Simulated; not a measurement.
# CrF3Cs, r2SCAN: a self-consistent calculation at fixed positions

Program: an electronic-structure code (development build), plane waves with its own PAW datasets. The cell is a known structure type with other elements put in, at an estimated volume. It was generated, and needn't be a real material.

## Input

Lengths are in Å, energies in eV and positions fractional. Keys for the starting density, mixing and convergence are left out.

```yaml
crystal:
  lattice:
    - [4.22720818, 0.0, 0.0]
    - [0.0, 4.22720818, 0.0]
    - [0.0, 0.0, 4.22720818]
  atoms:
    - { symbol: Cr, position: [0.0, 0.0, 0.0], spin: 4.0 }
    - { symbol: F, position: [0.5, 0.0, 0.0] }
    - { symbol: F, position: [0.0, 0.5, 0.0] }
    - { symbol: F, position: [0.0, 0.0, 0.5] }
    - { symbol: Cs, position: [0.5, 0.5, 0.5] }
kpoints:
  mp_grid: { grid: [4, 4, 4], shift: [0.0, 0.0, 0.0] }
magnetization:
  spin_polarized: true
scf:
  occupations: { method: fermi_dirac }
hamiltonian:
  pseudopotentials: { kind: paw }
  xc: r2scan
basis:
  ecutwfc: 500
```

## Result

- Free energy: -11503.2912 eV per cell, -2300.6582 eV per atom (its zero depends on the PAW datasets)
- Energy extrapolated to zero smearing: -11503.2653 eV per cell
- Valence electrons: 44
- k-points at the start of the run: 10
- Spin: collinear
- Total spin moment of the cell: about 4.0 μB

Electrons near each atom are the smooth valence density's integral over a sphere (radii in Å: Cr 1.40, F 0.96, Cs 1.40). The spheres may overlap, only waves up to 11 Å⁻¹ are summed, and the values aren't ionic charges. The spin moments are the program's own, from other spheres that don't overlap.

| Atom | Electrons | Spin moment, μB |
|---|---|---|
| Cr 1 | 13.16 | 3.30 |
| F 2 | 6.75 | 0.02 |
| F 3 | 6.75 | 0.02 |
| F 4 | 6.75 | 0.02 |
| Cs 5 | 6.74 | 0.00 |

Long-wave Fourier components of the smooth valence density, as the integral over the cell of the density times exp(-iG·r), in electrons:

| h k l | d, Å | Re | Im |
|---|---|---|---|
| 0 0 1 | 4.227 | 12.3 | 0.00 |
| 0 1 0 | 4.227 | 12.3 | 0.00 |
| 1 0 0 | 4.227 | 12.3 | 0.00 |
| 0 1 1 | 2.989 | 6.79 | 0.00 |
| 0 1 -1 | 2.989 | 6.79 | 0.00 |
| 1 0 1 | 2.989 | 6.79 | 0.00 |
| 1 0 -1 | 2.989 | 6.79 | 0.00 |
| 1 1 0 | 2.989 | 6.79 | 0.00 |
| 1 -1 0 | 2.989 | 6.79 | 0.00 |
| 1 1 1 | 2.441 | -8.08 | 0.00 |
| 1 1 -1 | 2.441 | -8.08 | 0.00 |
| 1 -1 1 | 2.441 | -8.08 | 0.00 |
| 1 -1 -1 | 2.441 | -8.08 | 0.00 |
| 0 0 2 | 2.114 | 20.8 | 0.00 |

This state isn't known to be the ground state.
